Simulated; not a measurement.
# Cd2Cl2O2H2, r2SCAN: a self-consistent calculation at fixed positions

Program: an electronic-structure code (development build), plane waves with its own PAW datasets. The cell is strained, with displaced atoms. It was generated, and needn't be a real material.

## Input

Lengths are in Å, energies in eV and positions fractional. Keys for the starting density, mixing and convergence are left out.

```yaml
crystal:
  lattice:
    - [1.854753, 3.210902, 0.000755]
    - [-1.870716, 3.220118, -0.009165]
    - [0.027835, -0.013625, 10.400651]
  atoms:
    - { symbol: Cd, position: [0.328471, 0.325754, 0.00075] }
    - { symbol: Cd, position: [0.668105, 0.659268, 0.503166] }
    - { symbol: Cl, position: [0.342362, 0.322073, 0.334808] }
    - { symbol: Cl, position: [0.678908, 0.665128, 0.835344] }
    - { symbol: O, position: [0.010203, 0.996593, 0.099724] }
    - { symbol: O, position: [0.005825, 0.994475, 0.598267] }
    - { symbol: H, position: [0.992594, 0.006703, 0.998592] }
    - { symbol: H, position: [0.001945, 0.993994, 0.500418] }
kpoints:
  mp_grid: { grid: [6, 6, 2], shift: [0.0, 0.0, 0.5] }
magnetization:
  spin_polarized: false
scf:
  occupations: { method: gaussian, width: 0.0212 }
  lower_state_search: "off"
hamiltonian:
  pseudopotentials: { kind: paw }
  xc: r2scan
basis:
  ecutwfc: 500
```

## Result

- Free energy: -19874.4715 eV per cell, -2484.3089 eV per atom (its zero depends on the PAW datasets)
- Energy extrapolated to zero smearing: -19874.4715 eV per cell
- Valence electrons: 68
- k-points at the start of the run: 36
- Spin: not polarised

Electrons near each atom are the smooth valence density's integral over a sphere (radii in Å: Cd 1.40, Cl 1.28, O 0.95, H 0.66). The spheres may overlap, only waves up to 11 Å⁻¹ are summed, and the values aren't ionic charges.

| Atom | Electrons |
|---|---|
| Cd 1 | 18.57 |
| Cd 2 | 18.57 |
| Cl 3 | 6.19 |
| Cl 4 | 6.19 |
| O 5 | 5.69 |
| O 6 | 5.73 |
| H 7 | 0.93 |
| H 8 | 1.00 |

Long-wave Fourier components of the smooth valence density, as its integral over the cell times exp(-iG·r), in electrons:

| h k l | d, Å | Re | Im |
|---|---|---|---|
| 0 0 1 | 10.400 | -0.01 | 0.24 |
| 0 0 2 | 5.200 | 33.7 | -1.49 |
| 0 0 3 | 3.467 | -0.09 | 0.77 |
| 0 1 0 | 3.231 | -7.17 | -0.55 |
| 1 0 0 | 3.217 | -6.83 | -0.34 |
| 1 1 0 | 3.216 | -8.11 | -0.92 |
| 0 1 -1 | 3.090 | 6.75 | -20.1 |
| 0 1 1 | 3.080 | -4.83 | -20.8 |
| 1 0 1 | 3.076 | -5.30 | -20.5 |
| 1 1 -1 | 3.074 | -6.87 | 20.2 |
| 1 0 -1 | 3.070 | 6.15 | -20.9 |
| 1 1 1 | 3.070 | 3.92 | 19.7 |
| 0 1 -2 | 2.751 | -8.19 | 9.80 |
| 1 0 2 | 2.740 | -7.33 | -10.7 |

This state isn't known to be the ground state.
